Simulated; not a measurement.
# O2TeSe2Co2La2, PBE: a self-consistent calculation at fixed positions

Program: an electronic-structure code (development build), plane waves with its own PAW datasets. The cell is a crystal's, with a point defect. It was generated, and needn't be a real material.

## Input

Lengths are in Å, energies in eV and positions fractional. Keys for the starting density, mixing and convergence are left out.

```yaml
crystal:
  lattice:
    - [-0.009811, 4.261772, -0.025189]
    - [4.264024, -0.009811, -0.00838]
    - [2.14607, 2.182982, -9.796402]
  atoms:
    - { symbol: O, position: [0.261906, 0.76315, 0.502047] }
    - { symbol: O, position: [0.744403, 0.264628, 0.48616] }
    - { symbol: Te, position: [0.498313, 0.511488, 0.999509] }
    - { symbol: Se, position: [0.109186, 0.079291, 0.803799] }
    - { symbol: Se, position: [0.911715, 0.877072, 0.174055] }
    - { symbol: Co, position: [0.977655, 0.506515, 0.014639], spin: 3.0 }
    - { symbol: Co, position: [0.498099, 0.021217, 0.001047], spin: -3.0 }
    - { symbol: La, position: [0.672513, 0.662995, 0.637216] }
    - { symbol: La, position: [0.316056, 0.306211, 0.378009] }
kpoints:
  mp_grid: { grid: [4, 4, 2], shift: [0.0, 0.0, 0.0] }
magnetization:
  spin_polarized: true
scf:
  occupations: { method: fermi_dirac }
hamiltonian:
  pseudopotentials: { kind: paw }
  xc: pbe
total_charge: -1
basis:
  ecutwfc: 420
```

## Result

- Free energy: -41798.2659 eV per cell, -4644.2518 eV per atom (its zero depends on the PAW datasets)
- Energy extrapolated to zero smearing: -41798.1678 eV per cell
- Valence electrons: 117
- k-points at the start of the run: 20
- Spin: collinear
- Total spin moment of the cell: about -0.3 μB

Electrons near each atom are the smooth valence density's integral over a sphere (radii in Å: O 0.95, Te 1.40, Se 1.40, Co 1.39, La 1.40). The spheres may overlap, only waves up to 11 Å⁻¹ are summed, and the values aren't ionic charges. The spin moments are the program's own, from other spheres that don't overlap.

| Atom | Electrons | Spin moment, μB |
|---|---|---|
| O 1 | 5.66 | 0.00 |
| O 2 | 5.67 | 0.00 |
| Te 3 | 15.37 | 0.00 |
| Se 4 | 15.00 | -0.02 |
| Se 5 | 15.07 | -0.01 |
| Co 6 | 17.41 | 0.81 |
| Co 7 | 17.35 | -0.96 |
| La 8 | 8.17 | -0.01 |
| La 9 | 8.28 | 0.00 |

Long-wave Fourier components of the smooth valence density, as its integral over the cell times exp(-iG·r), in electrons:

| h k l | d, Å | Re | Im |
|---|---|---|---|
| 0 0 1 | 9.779 | 34.9 | -0.50 |
| 0 0 2 | 4.889 | 34.1 | -4.58 |
| 1 0 1 | 4.174 | 7.05 | 0.68 |
| 0 1 1 | 4.170 | 5.17 | 5.14 |
| 0 1 0 | 4.163 | 3.29 | 1.82 |
| 1 0 0 | 4.154 | 3.06 | 0.11 |
| 1 0 2 | 3.586 | -6.12 | -1.64 |
| 0 1 2 | 3.575 | -2.91 | 0.94 |
| 0 1 -1 | 3.562 | -6.07 | -0.68 |
| 1 0 -1 | 3.548 | -6.42 | 4.32 |
| 0 0 3 | 3.260 | 12.3 | -10.4 |
| 1 -1 0 | 3.021 | 4.80 | -8.92 |
| 1 1 1 | 3.007 | 4.62 | 5.37 |
| 1 0 3 | 2.899 | -34.7 | -3.79 |

This state isn't known to be the ground state.
